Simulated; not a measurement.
# O4Na2Tl2, PBE: a self-consistent calculation at fixed positions

Program: an electronic-structure code (development build), plane waves with its own PAW datasets. The cell is strained, with displaced atoms. It was generated, and needn't be a real material.

## Input

Lengths are in Å, energies in eV and positions fractional. Keys for the starting density, mixing and convergence are left out.

```yaml
crystal:
  lattice:
    - [5.094817, 2.929999, -0.007466]
    - [-1.702498, 2.937318, 0.015028]
    - [-0.016353, -1.939162, 5.565183]
  atoms:
    - { symbol: O, position: [0.125565, 0.386799, 0.757504] }
    - { symbol: O, position: [0.629543, 0.878556, 0.755171] }
    - { symbol: O, position: [0.384893, 0.13759, 0.257065] }
    - { symbol: O, position: [0.864755, 0.645756, 0.251098] }
    - { symbol: Na, position: [0.249249, 0.759943, 0.514907] }
    - { symbol: Na, position: [0.753715, 0.252252, 0.497719] }
    - { symbol: Tl, position: [0.004466, 0.014383, 0.997848] }
    - { symbol: Tl, position: [0.506415, 0.497944, 0.003783] }
kpoints:
  mp_grid: { grid: [3, 6, 3], shift: [0.0, 0.0, 0.0] }
magnetization:
  spin_polarized: false
scf:
  occupations: { method: fermi_dirac }
  lower_state_search: "off"
hamiltonian:
  pseudopotentials: { kind: paw }
  xc: pbe
basis:
  ecutwfc: 420
```

## Result

- Free energy: -28129.0032 eV per cell, -3516.1254 eV per atom (its zero depends on the PAW datasets)
- Energy extrapolated to zero smearing: -28128.9989 eV per cell
- Valence electrons: 68
- k-points at the start of the run: 28
- Spin: not polarised

Electrons near each atom are the smooth valence density's integral over a sphere (radii in Å: O 0.95, Na 1.40, Tl 1.40). The spheres may overlap, only waves up to 11 Å⁻¹ are summed, and the values aren't ionic charges.

| Atom | Electrons |
|---|---|
| O 1 | 5.54 |
| O 2 | 5.52 |
| O 3 | 5.51 |
| O 4 | 5.52 |
| Na 5 | 8.41 |
| Na 6 | 8.46 |
| Tl 7 | 11.17 |
| Tl 8 | 11.19 |

Long-wave Fourier components of the smooth valence density, as the integral over the cell of the density times exp(-iG·r), in electrons:

| h k l | d, Å | Re | Im |
|---|---|---|---|
| 1 0 0 | 5.786 | -0.19 | 0.74 |
| 0 0 1 | 5.571 | 5.02 | 0.50 |
| 1 0 -1 | 4.420 | -1.21 | -0.76 |
| 1 0 1 | 3.702 | 1.15 | 0.97 |
| 0 1 0 | 3.256 | 0.33 | -0.46 |
| 0 1 -1 | 3.240 | 0.23 | -0.59 |
| 1 -1 0 | 2.904 | 0.79 | -0.23 |
| 2 0 0 | 2.893 | -0.21 | -0.72 |
| 1 1 -1 | 2.888 | -0.41 | -0.76 |
| 0 0 2 | 2.786 | 8.56 | -0.04 |
| 1 1 0 | 2.775 | 8.57 | -0.11 |
| 2 0 -1 | 2.774 | 8.55 | -0.82 |
| 1 -1 1 | 2.769 | 8.60 | -0.76 |
| 1 0 -2 | 2.702 | 1.55 | -0.57 |

This state isn't known to be the ground state.
